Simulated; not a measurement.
# NaPb3, PBE: a self-consistent calculation at fixed positions

Program: an electronic-structure code (development build), plane waves with its own PAW datasets. The cell matches entry 1539524 of the Crystallography Open Database, at 0.976 times its volume per atom.

## Input

Lengths are in Å, energies in eV and positions fractional. Keys for the starting density, mixing and convergence are left out.

```yaml
crystal:
  lattice:
    - [4.845144, 0.0, 0.0]
    - [0.0, 4.845144, 0.0]
    - [0.0, 0.0, 4.845144]
  atoms:
    - { symbol: Na, position: [0.0, 0.0, 0.0] }
    - { symbol: Pb, position: [0.0, 0.5, 0.5] }
    - { symbol: Pb, position: [0.5, 0.0, 0.5] }
    - { symbol: Pb, position: [0.5, 0.5, 0.0] }
kpoints:
  mp_grid: { grid: [4, 4, 4], shift: [0.0, 0.0, 0.0] }
magnetization:
  spin_polarized: false
scf:
  occupations: { method: fermi_dirac }
  lower_state_search: "off"
hamiltonian:
  pseudopotentials: { kind: paw }
  xc: pbe
basis:
  ecutwfc: 420
```

## Result

- Free energy: -37206.0917 eV per cell, -9301.5229 eV per atom (its zero depends on the PAW datasets)
- Energy extrapolated to zero smearing: -37206.0629 eV per cell
- Valence electrons: 51
- k-points at the start of the run: 10
- Spin: not polarised

Electrons near each atom are the smooth valence density's integral over a sphere (radii in Å: Na 1.40, Pb 1.40). The spheres may overlap, only waves up to 11 Å⁻¹ are summed, and the values aren't ionic charges.

| Atom | Electrons |
|---|---|
| Na 1 | 8.29 |
| Pb 2 | 12.00 |
| Pb 3 | 12.00 |
| Pb 4 | 12.00 |

Long-wave Fourier components of the smooth valence density, as its integral over the cell times exp(-iG·r), in electrons:

| h k l | d, Å | Re | Im |
|---|---|---|---|
| 0 0 1 | 4.845 | -2.99 | 0.00 |
| 0 1 0 | 4.845 | -2.99 | 0.00 |
| 1 0 0 | 4.845 | -2.99 | 0.00 |
| 0 1 1 | 3.426 | -1.49 | 0.00 |
| 0 1 -1 | 3.426 | -1.49 | 0.00 |
| 1 0 1 | 3.426 | -1.49 | 0.00 |
| 1 0 -1 | 3.426 | -1.49 | 0.00 |
| 1 1 0 | 3.426 | -1.49 | 0.00 |
| 1 -1 0 | 3.426 | -1.49 | 0.00 |
| 1 1 1 | 2.797 | 27.1 | 0.00 |
| 1 1 -1 | 2.797 | 27.1 | 0.00 |
| 1 -1 1 | 2.797 | 27.1 | 0.00 |
| 1 -1 -1 | 2.797 | 27.1 | 0.00 |
| 0 0 2 | 2.423 | 23.2 | 0.00 |

This state isn't known to be the ground state.
